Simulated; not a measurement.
# Sn2Al2Sr3, a composed functional: a self-consistent calculation at fixed positions

Program: an electronic-structure code (development build), plane waves with its own PAW datasets. The cell is disordered. It was generated, and needn't be a real material.

## Input

Lengths are in Å, energies in eV and positions fractional. Keys for the starting density, mixing and convergence are left out.

```yaml
crystal:
  lattice:
    - [6.070576, 0.289793, -0.187734]
    - [0.907913, 6.296745, 0.072551]
    - [-1.406549, -0.238797, 6.244372]
  atoms:
    - { symbol: Sn, position: [0.818341, 0.741174, 0.499066] }
    - { symbol: Sn, position: [0.767218, 0.082516, 0.866261] }
    - { symbol: Al, position: [0.409061, 0.83481, 0.673064] }
    - { symbol: Al, position: [0.366522, 0.365193, 0.928479] }
    - { symbol: Sr, position: [0.308756, 0.913682, 0.145505] }
    - { symbol: Sr, position: [0.865089, 0.574263, 0.991656] }
    - { symbol: Sr, position: [0.742241, 0.247075, 0.379154] }
kpoints:
  mp_grid: { grid: [3, 3, 3], shift: [0.5, 0.5, 0.0] }
magnetization:
  spin_polarized: false
scf:
  occupations: { method: cold, width: 0.2206 }
  lower_state_search: "off"
hamiltonian:
  pseudopotentials: { kind: paw }
  xc: { exchange: r2scan, correlation: pbesol }
basis:
  ecutwfc: 500
```

## Result

- Free energy: -23866.4507 eV per cell, -3409.4930 eV per atom (its zero depends on the PAW datasets)
- Energy extrapolated to zero smearing: -23866.4472 eV per cell
- Valence electrons: 64
- k-points at the start of the run: 14
- Spin: not polarised

Electrons near each atom are the smooth valence density's integral over a sphere (radii in Å: Sn 1.40, Al 1.40, Sr 1.40). The spheres may overlap, only waves up to 11 Å⁻¹ are summed, and the values aren't ionic charges.

| Atom | Electrons |
|---|---|
| Sn 1 | 12.28 |
| Sn 2 | 12.34 |
| Al 3 | 1.80 |
| Al 4 | 1.80 |
| Sr 5 | 8.04 |
| Sr 6 | 8.09 |
| Sr 7 | 8.04 |

Long-wave Fourier components of the smooth valence density, as its integral over the cell times exp(-iG·r), in electrons:

| h k l | d, Å | Re | Im |
|---|---|---|---|
| 0 1 0 | 6.247 | 9.41 | 6.16 |
| 0 0 1 | 6.200 | 3.93 | 0.53 |
| 1 0 0 | 5.788 | 5.17 | 26.5 |
| 1 0 -1 | 4.868 | 6.58 | -8.96 |
| 1 1 0 | 4.690 | -2.27 | 4.06 |
| 0 1 -1 | 4.423 | 1.64 | -8.21 |
| 0 1 1 | 4.378 | 4.55 | -3.84 |
| 1 1 -1 | 4.178 | 13.8 | -1.97 |
| 1 -1 0 | 3.908 | -7.13 | -4.52 |
| 1 0 1 | 3.792 | -7.69 | -4.18 |
| 1 -1 -1 | 3.572 | -0.29 | -1.12 |
| 1 1 1 | 3.417 | -4.87 | -3.26 |
| 0 2 0 | 3.123 | -3.98 | -6.91 |
| 0 0 2 | 3.100 | 11.6 | 9.08 |

This state isn't known to be the ground state.
